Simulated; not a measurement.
# O5Li5Bi, a composed functional: a self-consistent calculation at fixed positions

Program: an electronic-structure code (development build), plane waves with its own PAW datasets. The cell is a known structure type with other elements put in, at an estimated volume, with no exact symmetry. It was generated, and needn't be a real material.

## Input

Lengths are in Å, energies in eV and positions fractional. Keys for the starting density, mixing and convergence are left out.

```yaml
crystal:
  lattice:
    - [0.00331768, 4.24861468, 0.01794436]
    - [5.12315242, -2.12032271, -0.03196928]
    - [2.06481174, -0.02264307, -5.67268084]
  atoms:
    - { symbol: O, position: [0.513777, 0.963781, 0.900592] }
    - { symbol: O, position: [0.85766, 0.697575, 0.272009] }
    - { symbol: Li, position: [0.339168, 0.605517, 0.376318] }
    - { symbol: Bi, position: [0.964983, 0.008776, 0.018737] }
    - { symbol: Li, position: [0.711099, 0.442306, 0.666844] }
    - { symbol: O, position: [0.113784, 0.263387, 0.670494] }
    - { symbol: Li, position: [0.972376, 0.932917, 0.447651] }
    - { symbol: Li, position: [0.59072, 0.30048, 0.166941] }
    - { symbol: O, position: [0.903781, 0.677682, 0.805243] }
    - { symbol: O, position: [0.12798, 0.303421, 0.176613] }
    - { symbol: Li, position: [0.346728, 0.566465, 0.869228] }
kpoints:
  mp_grid: { grid: [5, 4, 3], shift: [0.5, 0.5, 0.5] }
magnetization:
  spin_polarized: false
scf:
  occupations: { method: fermi_dirac }
  lower_state_search: "off"
hamiltonian:
  pseudopotentials: { kind: paw }
  xc: { exchange: b88, correlation: vwn5 }
basis:
  ecutwfc: 420
```

## Result

- Free energy: -16462.1120 eV per cell, -1496.5556 eV per atom (its zero depends on the PAW datasets)
- Energy extrapolated to zero smearing: -16462.1104 eV per cell
- Valence electrons: 60
- k-points at the start of the run: 30
- Spin: not polarised

Electrons near each atom are the smooth valence density's integral over a sphere (radii in Å: O 0.95, Li 1.40, Bi 1.40). The spheres may overlap, only waves up to 11 Å⁻¹ are summed, and the values aren't ionic charges.

| Atom | Electrons |
|---|---|
| O 1 | 5.66 |
| O 2 | 5.88 |
| Li 3 | 2.86 |
| Bi 4 | 13.63 |
| Li 5 | 3.63 |
| O 6 | 5.65 |
| Li 7 | 3.49 |
| Li 8 | 2.89 |
| O 9 | 5.64 |
| O 10 | 5.72 |
| Li 11 | 3.34 |

Long-wave Fourier components of the smooth valence density, as the integral over the cell of the density times exp(-iG·r), in electrons:

| h k l | d, Å | Re | Im |
|---|---|---|---|
| 0 0 1 | 5.663 | 15.1 | 1.19 |
| 0 1 0 | 4.808 | 5.05 | 0.42 |
| 0 1 1 | 4.517 | 11.6 | 0.25 |
| 1 0 0 | 3.892 | 17.2 | 2.48 |
| 1 -1 0 | 3.880 | 15.0 | 2.97 |
| 1 -1 -1 | 3.446 | 2.22 | 8.23 |
| 1 0 1 | 3.426 | 2.78 | -0.73 |
| 0 1 -1 | 3.164 | 10.3 | -0.50 |
| 1 0 -1 | 3.026 | 1.98 | 4.21 |
| 1 -1 1 | 3.001 | 2.04 | -2.06 |
| 0 1 2 | 2.922 | -1.01 | 1.38 |
| 0 0 2 | 2.832 | -4.72 | 0.65 |
| 1 -2 -1 | 2.620 | 6.82 | 7.59 |
| 1 1 1 | 2.619 | 4.11 | -0.68 |

This state isn't known to be the ground state.
